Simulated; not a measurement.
# Bi2Ag2I2, r2SCAN: a self-consistent calculation at fixed positions

Program: an electronic-structure code (development build), plane waves with its own PAW datasets. The cell is a known structure type with other elements put in, at an estimated volume. It was generated, and needn't be a real material.

## Input

Lengths are in Å, energies in eV and positions fractional. Keys for the starting density, mixing and convergence are left out.

```yaml
crystal:
  lattice:
    - [2.529597, 4.38139, 0.0]
    - [-2.529597, 4.38139, 0.0]
    - [0.0, 0.0, 9.568565]
  atoms:
    - { symbol: Bi, position: [0.3333, 0.3334, 0.75] }
    - { symbol: Bi, position: [0.6666, 0.6667, 0.25] }
    - { symbol: Ag, position: [0.0, 0.0, 0.0] }
    - { symbol: Ag, position: [0.0, 0.0, 0.5] }
    - { symbol: I, position: [0.3333, 0.3334, 0.25] }
    - { symbol: I, position: [0.6666, 0.6667, 0.75] }
kpoints:
  mp_grid: { grid: [4, 4, 2], shift: [0.0, 0.0, 0.5] }
magnetization:
  spin_polarized: false
scf:
  occupations: { method: fermi_dirac }
  lower_state_search: "off"
hamiltonian:
  pseudopotentials: { kind: paw }
  xc: r2scan
basis:
  ecutwfc: 500
```

## Result

- Free energy: -55080.9174 eV per cell, -9180.1529 eV per atom (its zero depends on the PAW datasets)
- Energy extrapolated to zero smearing: -55080.8320 eV per cell
- Valence electrons: 102
- k-points at the start of the run: 7
- Spin: not polarised

Electrons near each atom are the smooth valence density's integral over a sphere (radii in Å: Bi 1.40, Ag 1.40, I 1.40). The spheres may overlap, only waves up to 11 Å⁻¹ are summed, and the values aren't ionic charges.

| Atom | Electrons |
|---|---|
| Bi 1 | 12.76 |
| Bi 2 | 12.76 |
| Ag 3 | 17.80 |
| Ag 4 | 17.80 |
| I 5 | 15.12 |
| I 6 | 15.12 |

Long-wave Fourier components of the smooth valence density, as its integral over the cell times exp(-iG·r), in electrons:

| h k l | d, Å | Re | Im |
|---|---|---|---|
| 0 0 2 | 4.784 | -17.2 | 0.00 |
| 0 1 0 | 4.381 | 7.17 | 0.01 |
| 1 0 0 | 4.381 | 7.17 | -0.01 |
| 1 1 0 | 4.381 | 7.19 | 0.00 |
| 0 1 1 | 3.984 | -3.88 | 0.00 |
| 0 1 -1 | 3.984 | 3.88 | 0.00 |
| 1 0 1 | 3.984 | -3.88 | 0.00 |
| 1 0 -1 | 3.984 | 3.88 | 0.00 |
| 1 1 1 | 3.984 | 3.88 | 0.00 |
| 1 1 -1 | 3.984 | -3.88 | 0.00 |
| 0 1 2 | 3.231 | 45.8 | -0.01 |
| 0 1 -2 | 3.231 | 45.8 | -0.01 |
| 1 0 2 | 3.231 | 45.8 | 0.01 |
| 1 0 -2 | 3.231 | 45.8 | 0.01 |

This state isn't known to be the ground state.
